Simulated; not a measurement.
# Tl6Yb2, PBE: a self-consistent calculation at fixed positions

Program: an electronic-structure code (development build), plane waves with its own PAW datasets. The cell is strained, with displaced atoms. It was generated, and needn't be a real material.

## Input

Lengths are in Å, energies in eV and positions fractional. Keys for the starting density, mixing and convergence are left out.

```yaml
crystal:
  lattice:
    - [4.755348, 0.059896, -4.797537]
    - [0.051202, 4.702265, -0.008693]
    - [4.661851, 0.042509, 4.70404]
  atoms:
    - { symbol: Tl, position: [0.24762, 0.487626, 0.73983] }
    - { symbol: Tl, position: [0.75269, 0.495429, 0.244451] }
    - { symbol: Tl, position: [0.991419, 0.997357, 0.506429] }
    - { symbol: Tl, position: [0.501756, 0.003584, 0.996567] }
    - { symbol: Tl, position: [0.25185, 0.489955, 0.248933] }
    - { symbol: Tl, position: [0.754758, 0.509165, 0.749375] }
    - { symbol: Yb, position: [0.999944, 0.977007, 0.997179] }
    - { symbol: Yb, position: [0.512394, 0.997482, 0.50946] }
kpoints:
  mp_grid: { grid: [3, 4, 3], shift: [0.0, 0.0, 0.5] }
magnetization:
  spin_polarized: false
scf:
  occupations: { method: fermi_dirac }
hamiltonian:
  pseudopotentials: { kind: paw }
  xc: pbe
basis:
  ecutwfc: 420
```

## Result

- Free energy: -96256.5621 eV per cell, -12032.0703 eV per atom (its zero depends on the PAW datasets)
- Energy extrapolated to zero smearing: -96256.4482 eV per cell
- Valence electrons: 126
- k-points at the start of the run: 19
- Spin: not polarised

Electrons near each atom are the smooth valence density's integral over a sphere (radii in Å: Tl 1.40, Yb 1.40). The spheres may overlap, only waves up to 11 Å⁻¹ are summed, and the values aren't ionic charges.

| Atom | Electrons |
|---|---|
| Tl 1 | 11.34 |
| Tl 2 | 11.34 |
| Tl 3 | 11.34 |
| Tl 4 | 11.33 |
| Tl 5 | 11.32 |
| Tl 6 | 11.36 |
| Yb 7 | 22.02 |
| Yb 8 | 22.02 |

Long-wave Fourier components of the smooth valence density, as its integral over the cell times exp(-iG·r), in electrons:

| h k l | d, Å | Re | Im |
|---|---|---|---|
| 1 0 0 | 6.754 | 0.61 | 2.44 |
| 0 0 1 | 6.622 | -0.25 | 2.36 |
| 1 0 -1 | 4.750 | 20.5 | -0.85 |
| 1 0 1 | 4.707 | 20.2 | -1.38 |
| 0 1 0 | 4.701 | 20.3 | 2.06 |
| 1 1 0 | 3.892 | -2.09 | 4.78 |
| 0 1 1 | 3.857 | -0.62 | 4.10 |
| 1 -1 0 | 3.826 | 0.92 | -0.74 |
| 0 1 -1 | 3.810 | 0.75 | 0.09 |
| 2 0 0 | 3.377 | 19.1 | -1.36 |
| 1 1 1 | 3.363 | 19.1 | -1.20 |
| 1 1 -1 | 3.347 | 19.3 | 2.14 |
| 1 -1 -1 | 3.336 | 19.1 | -5.07 |
| 0 0 2 | 3.311 | 19.2 | -3.40 |

This state isn't known to be the ground state.
